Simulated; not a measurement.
# Si6Ca6, r2SCAN: a self-consistent calculation at fixed positions

Program: an electronic-structure code (development build), plane waves with its own PAW datasets. The cell is a slab in vacuum. It was generated, and needn't be a real material.

## Input

Lengths are in Å, energies in eV and positions fractional. Keys for the starting density, mixing and convergence are left out.

```yaml
crystal:
  lattice:
    - [3.941623, 0.0, 0.0]
    - [-0.12639, 4.502586, 0.0]
    - [0.0, 0.0, 28.191829]
  atoms:
    - { symbol: Si, position: [0.797525, 0.750342, 0.119343] }
    - { symbol: Si, position: [0.919136, 0.100527, 0.315128] }
    - { symbol: Si, position: [0.033863, 0.475079, 0.513039] }
    - { symbol: Si, position: [0.272208, 0.781262, 0.073715] }
    - { symbol: Si, position: [0.397453, 0.195484, 0.272794] }
    - { symbol: Si, position: [0.480478, 0.565314, 0.446483] }
    - { symbol: Ca, position: [0.780563, 0.244173, 0.044577] }
    - { symbol: Ca, position: [0.893189, 0.664854, 0.237005] }
    - { symbol: Ca, position: [0.02582, 0.035121, 0.429413] }
    - { symbol: Ca, position: [0.384447, 0.159842, 0.148125] }
    - { symbol: Ca, position: [0.514505, 0.584247, 0.334627] }
    - { symbol: Ca, position: [0.525919, 0.050545, 0.531625] }
kpoints:
  mp_grid: { grid: [5, 4, 1], shift: [0.0, 0.0, 0.0] }
magnetization:
  spin_polarized: false
scf:
  occupations: { method: fermi_dirac }
  lower_state_search: "off"
hamiltonian:
  pseudopotentials: { kind: paw }
  xc: r2scan
basis:
  ecutwfc: 500
```

## Result

- Free energy: -14767.5038 eV per cell, -1230.6253 eV per atom (its zero depends on the PAW datasets)
- Energy extrapolated to zero smearing: -14767.4361 eV per cell
- Valence electrons: 84
- k-points at the start of the run: 11
- Spin: not polarised

Electrons near each atom are the smooth valence density's integral over a sphere (radii in Å: Si 1.40, Ca 1.40). The spheres may overlap, only waves up to 11 Å⁻¹ are summed, and the values aren't ionic charges.

| Atom | Electrons |
|---|---|
| Si 1 | 3.51 |
| Si 2 | 3.53 |
| Si 3 | 3.17 |
| Si 4 | 3.46 |
| Si 5 | 3.55 |
| Si 6 | 3.18 |
| Ca 7 | 8.43 |
| Ca 8 | 8.45 |
| Ca 9 | 8.47 |
| Ca 10 | 8.55 |
| Ca 11 | 8.64 |
| Ca 12 | 8.46 |

Long-wave Fourier components of the smooth valence density, as its integral over the cell times exp(-iG·r), in electrons:

| h k l | d, Å | Re | Im |
|---|---|---|---|
| 0 0 1 | 28.192 | -10.8 | -44.4 |
| 0 0 2 | 14.096 | 9.25 | -4.99 |
| 0 0 3 | 9.397 | -7.55 | -9.20 |
| 0 0 4 | 7.048 | 6.77 | -12.0 |
| 0 0 5 | 5.638 | -10.6 | -3.01 |
| 0 0 6 | 4.699 | 0.47 | -3.99 |
| 0 1 0 | 4.503 | 6.88 | -5.63 |
| 0 1 1 | 4.446 | -2.07 | -2.20 |
| 0 1 -1 | 4.446 | -5.42 | -6.07 |
| 0 1 2 | 4.289 | 4.52 | -15.9 |
| 0 1 -2 | 4.289 | 17.4 | -4.79 |
| 0 1 3 | 4.061 | -17.6 | -3.70 |
| 0 1 -3 | 4.061 | -4.07 | 8.21 |
| 0 0 7 | 4.027 | 3.21 | -0.61 |

This state isn't known to be the ground state.
